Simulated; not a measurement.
# O4Zr2, BLYP: a self-consistent calculation at fixed positions

Program: an electronic-structure code (development build), plane waves with its own PAW datasets. The cell matches entry 1525705 of the Crystallography Open Database, at 1.000 times its volume per atom.

## Input

Lengths are in Å, energies in eV and positions fractional. Keys for the starting density, mixing and convergence are left out.

```yaml
crystal:
  lattice:
    - [3.5781, 0.0, 0.0]
    - [0.0, 3.5781, 0.0]
    - [0.0, 0.0, 5.1623]
  atoms:
    - { symbol: O, position: [0.0, 0.5, 0.0484] }
    - { symbol: O, position: [0.0, 0.5, 0.5484] }
    - { symbol: O, position: [0.5, 0.0, 0.4516] }
    - { symbol: O, position: [0.5, 0.0, 0.9516] }
    - { symbol: Zr, position: [0.0, 0.0, 0.0] }
    - { symbol: Zr, position: [0.5, 0.5, 0.5] }
kpoints:
  mp_grid: { grid: [5, 5, 4], shift: [0.0, 0.0, 0.5] }
magnetization:
  spin_polarized: false
scf:
  occupations: { method: fermi_dirac }
  lower_state_search: "off"
hamiltonian:
  pseudopotentials: { kind: paw }
  xc: blyp
basis:
  ecutwfc: 420
```

## Result

- Free energy: -10671.1981 eV per cell, -1778.5330 eV per atom (its zero depends on the PAW datasets)
- Energy extrapolated to zero smearing: -10671.1981 eV per cell
- Valence electrons: 48
- k-points at the start of the run: 12
- Spin: not polarised

Electrons near each atom are the smooth valence density's integral over a sphere (radii in Å: O 0.95, Zr 1.40). The spheres may overlap, only waves up to 11 Å⁻¹ are summed, and the values aren't ionic charges.

| Atom | Electrons |
|---|---|
| O 1 | 6.05 |
| O 2 | 6.05 |
| O 3 | 6.05 |
| O 4 | 6.05 |
| Zr 5 | 12.01 |
| Zr 6 | 12.01 |

Long-wave Fourier components of the smooth valence density, as its integral over the cell times exp(-iG·r), in electrons:

| h k l | d, Å | Re | Im |
|---|---|---|---|
| 0 1 1 | 2.941 | 11.6 | 0.00 |
| 0 1 -1 | 2.941 | 11.6 | 0.00 |
| 1 0 1 | 2.941 | 11.6 | 0.00 |
| 1 0 -1 | 2.941 | 11.6 | 0.00 |
| 0 0 2 | 2.581 | 23.9 | 0.00 |
| 1 1 0 | 2.530 | -6.72 | 0.00 |
| 1 -1 0 | 2.530 | -6.72 | 0.00 |
| 0 1 2 | 2.093 | 0.00 | 7.62 |
| 0 1 -2 | 2.093 | 0.00 | -7.62 |
| 1 0 2 | 2.093 | 0.00 | -7.62 |
| 1 0 -2 | 2.093 | 0.00 | 7.62 |
| 1 1 2 | 1.807 | -3.53 | 0.00 |
| 1 1 -2 | 1.807 | -3.53 | 0.00 |
| 1 -1 2 | 1.807 | -3.53 | 0.00 |

This state isn't known to be the ground state.
